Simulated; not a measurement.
# Ir2Li2Sn8, r2SCAN: a self-consistent calculation at fixed positions

Program: an electronic-structure code (development build), plane waves with its own PAW datasets. The cell matches entry 1529009 of the Crystallography Open Database, at 0.983 times its volume per atom.

## Input

Lengths are in Å, energies in eV and positions fractional. Keys for the starting density, mixing and convergence are left out.

```yaml
crystal:
  lattice:
    - [-3.25987292, 3.25987292, 5.61162346]
    - [3.25987292, -3.25987292, 5.61162346]
    - [3.25987292, 3.25987292, -5.61162346]
  atoms:
    - { symbol: Ir, position: [0.25, 0.25, 0.0] }
    - { symbol: Ir, position: [0.75, 0.75, 0.0] }
    - { symbol: Li, position: [0.0, 0.0, 0.0] }
    - { symbol: Li, position: [0.5, 0.5, 0.0] }
    - { symbol: Sn, position: [0.7095, 0.5245, 0.5] }
    - { symbol: Sn, position: [0.5245, 0.0245, 0.815] }
    - { symbol: Sn, position: [0.0245, 0.2095, 0.5] }
    - { symbol: Sn, position: [0.2095, 0.7095, 0.185] }
    - { symbol: Sn, position: [0.7905, 0.2905, 0.815] }
    - { symbol: Sn, position: [0.9755, 0.7905, 0.5] }
    - { symbol: Sn, position: [0.4755, 0.9755, 0.185] }
    - { symbol: Sn, position: [0.2905, 0.4755, 0.5] }
kpoints:
  mp_grid: { grid: [3, 3, 4], shift: [0.5, 0.5, 0.5] }
magnetization:
  spin_polarized: false
scf:
  occupations: { method: fermi_dirac, width: 0.1485 }
  lower_state_search: "off"
hamiltonian:
  pseudopotentials: { kind: paw }
  xc: r2scan
basis:
  ecutwfc: 500
```

## Result

- Free energy: -72620.1084 eV per cell, -6051.6757 eV per atom (its zero depends on the PAW datasets)
- Energy extrapolated to zero smearing: -72620.0193 eV per cell
- Valence electrons: 152
- k-points at the start of the run: 12
- Spin: not polarised

Electrons near each atom are the smooth valence density's integral over a sphere (radii in Å: Ir 1.40, Li 1.40, Sn 1.40). The spheres may overlap, only waves up to 11 Å⁻¹ are summed, and the values aren't ionic charges.

| Atom | Electrons |
|---|---|
| Ir 1 | 16.08 |
| Ir 2 | 16.08 |
| Li 3 | 2.92 |
| Li 4 | 2.92 |
| Sn 5 | 12.33 |
| Sn 6 | 12.33 |
| Sn 7 | 12.33 |
| Sn 8 | 12.33 |
| Sn 9 | 12.33 |
| Sn 10 | 12.33 |
| Sn 11 | 12.33 |
| Sn 12 | 12.33 |

Long-wave Fourier components of the smooth valence density, as its integral over the cell times exp(-iG·r), in electrons:

| h k l | d, Å | Re | Im |
|---|---|---|---|
| 1 1 -1 | 5.612 | -33.4 | 0.00 |
| 0 0 1 | 4.610 | 5.53 | 0.00 |
| 1 -1 0 | 4.610 | 5.53 | 0.00 |
| 0 2 -1 | 3.562 | -16.9 | 0.00 |
| 1 1 0 | 3.562 | -16.9 | 0.00 |
| 1 1 -2 | 3.562 | -16.9 | 0.00 |
| 2 0 -1 | 3.562 | -16.9 | 0.00 |
| 1 -1 1 | 3.260 | -2.03 | 0.00 |
| 1 -1 -1 | 3.260 | -2.03 | 0.00 |
| 0 1 -2 | 2.822 | -31.8 | 0.00 |
| 1 0 1 | 2.822 | -31.8 | 0.00 |
| 0 1 1 | 2.822 | 31.8 | 0.00 |
| 1 0 -2 | 2.822 | 31.8 | 0.00 |
| 1 -2 0 | 2.822 | -31.8 | 0.00 |

This state isn't known to be the ground state.
